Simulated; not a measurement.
# Rh6B2Lu2, r2SCAN: a self-consistent calculation at fixed positions

Program: an electronic-structure code (development build), plane waves with its own PAW datasets. The cell is strained, with displaced atoms. It was generated, and needn't be a real material.

## Input

Lengths are in Å, energies in eV and positions fractional. Keys for the starting density, mixing and convergence are left out.

```yaml
crystal:
  lattice:
    - [8.26076, -0.006827, 0.025736]
    - [-0.003414, 4.178548, 0.00241]
    - [0.012868, 0.00241, 4.159383]
  atoms:
    - { symbol: Rh, position: [0.995896, 0.467986, 0.505199] }
    - { symbol: Rh, position: [0.490479, 0.462076, 0.516056] }
    - { symbol: Rh, position: [0.241975, 0.004324, 0.512444] }
    - { symbol: Rh, position: [0.734413, 0.024802, 0.524726] }
    - { symbol: Rh, position: [0.251545, 0.504059, 0.053157] }
    - { symbol: Rh, position: [0.757396, 0.510148, 0.032748] }
    - { symbol: B, position: [0.252728, 0.490399, 0.535888] }
    - { symbol: B, position: [0.771533, 0.475137, 0.477586] }
    - { symbol: Lu, position: [0.991768, 0.020369, 0.014471] }
    - { symbol: Lu, position: [0.489107, 0.011901, 0.998503] }
kpoints:
  mp_grid: { grid: [2, 4, 4], shift: [0.5, 0.0, 0.0] }
magnetization:
  spin_polarized: false
scf:
  occupations: { method: fermi_dirac }
  lower_state_search: "off"
hamiltonian:
  pseudopotentials: { kind: paw }
  xc: r2scan
basis:
  ecutwfc: 500
```

## Result

- Free energy: -68299.3324 eV per cell, -6829.9332 eV per atom (its zero depends on the PAW datasets)
- Energy extrapolated to zero smearing: -68299.2273 eV per cell
- Valence electrons: 158
- k-points at the start of the run: 16
- Spin: not polarised

Electrons near each atom are the smooth valence density's integral over a sphere (radii in Å: Rh 1.40, B 1.15, Lu 1.40). The spheres may overlap, only waves up to 11 Å⁻¹ are summed, and the values aren't ionic charges.

| Atom | Electrons |
|---|---|
| Rh 1 | 16.73 |
| Rh 2 | 16.55 |
| Rh 3 | 16.55 |
| Rh 4 | 16.57 |
| Rh 5 | 16.57 |
| Rh 6 | 16.61 |
| B 7 | 3.57 |
| B 8 | 3.90 |
| Lu 9 | 22.98 |
| Lu 10 | 22.99 |

Long-wave Fourier components of the smooth valence density, as its integral over the cell times exp(-iG·r), in electrons:

| h k l | d, Å | Re | Im |
|---|---|---|---|
| 1 0 0 | 8.261 | 0.19 | -1.03 |
| 0 1 0 | 4.178 | 10.1 | -11.6 |
| 0 0 1 | 4.159 | 9.00 | -3.71 |
| 2 0 0 | 4.130 | 9.83 | 5.30 |
| 1 -1 0 | 3.731 | -2.69 | 0.35 |
| 1 1 0 | 3.726 | -0.24 | -0.44 |
| 1 0 1 | 3.724 | -0.97 | -2.39 |
| 1 0 -1 | 3.706 | 2.34 | 3.70 |
| 0 1 1 | 2.950 | 16.3 | 9.60 |
| 0 1 -1 | 2.946 | 15.1 | -0.98 |
| 2 0 1 | 2.940 | 16.3 | 9.21 |
| 2 -1 0 | 2.940 | 15.4 | 4.30 |
| 2 1 0 | 2.935 | 16.3 | -9.18 |
| 2 0 -1 | 2.922 | 14.9 | 2.88 |

This state isn't known to be the ground state.
